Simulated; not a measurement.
# RbClO3, PBE: a self-consistent calculation at fixed positions

Program: an electronic-structure code (development build), plane waves with its own PAW datasets. The cell is a known structure type with other elements put in, then strained and with its atoms displaced. It was generated, and needn't be a real material.

## Input

Lengths are in Å, energies in eV and positions fractional. Keys for the starting density, mixing and convergence are left out.

```yaml
crystal:
  lattice:
    - [3.195734, 1.815223, 2.679504]
    - [-3.153671, 1.809182, 2.63447]
    - [0.0158, -3.675129, 2.691176]
  atoms:
    - { symbol: Rb, position: [0.983459, 0.008198, 0.00173] }
    - { symbol: Cl, position: [0.472489, 0.457063, 0.48295] }
    - { symbol: O, position: [0.530349, 0.145664, 0.527763] }
    - { symbol: O, position: [0.522472, 0.514674, 0.142708] }
    - { symbol: O, position: [0.148405, 0.528664, 0.518319] }
kpoints:
  mp_grid: { grid: [4, 4, 4], shift: [0.5, 0.5, 0.0] }
magnetization:
  spin_polarized: false
scf:
  occupations: { method: cold, width: 0.0198 }
  lower_state_search: "off"
hamiltonian:
  pseudopotentials: { kind: paw }
  xc: pbe
basis:
  ecutwfc: 420
```

## Result

- Free energy: -6045.0515 eV per cell, -1209.0103 eV per atom (its zero depends on the PAW datasets)
- Energy extrapolated to zero smearing: -6045.0515 eV per cell
- Valence electrons: 34
- k-points at the start of the run: 32
- Spin: not polarised

Electrons near each atom are the smooth valence density's integral over a sphere (radii in Å: Rb 1.40, Cl 1.28, O 0.95). The spheres may overlap, only waves up to 11 Å⁻¹ are summed, and the values aren't ionic charges.

| Atom | Electrons |
|---|---|
| Rb 1 | 7.44 |
| Cl 2 | 8.89 |
| O 3 | 5.97 |
| O 4 | 5.75 |
| O 5 | 5.84 |

Long-wave Fourier components of the smooth valence density, as the integral over the cell of the density times exp(-iG·r), in electrons:

| h k l | d, Å | Re | Im |
|---|---|---|---|
| 0 0 1 | 4.553 | -5.77 | -3.20 |
| 1 0 0 | 4.546 | -5.95 | -2.67 |
| 0 1 0 | 4.489 | -5.84 | -4.26 |
| 1 0 1 | 3.263 | 7.60 | 7.74 |
| 0 1 1 | 3.227 | 7.50 | 7.54 |
| 1 1 0 | 3.214 | 8.05 | 8.81 |
| 1 -1 0 | 3.175 | 5.52 | 0.25 |
| 1 0 -1 | 3.172 | 5.86 | 0.85 |
| 0 1 -1 | 3.167 | 5.74 | -0.17 |
| 1 1 1 | 2.668 | 5.53 | -12.5 |
| 1 -1 1 | 2.612 | 9.22 | -3.70 |
| 1 -1 -1 | 2.596 | 9.22 | 4.75 |
| 1 1 -1 | 2.585 | 8.66 | -4.63 |
| 0 0 2 | 2.276 | 10.4 | -5.33 |

This state isn't known to be the ground state.
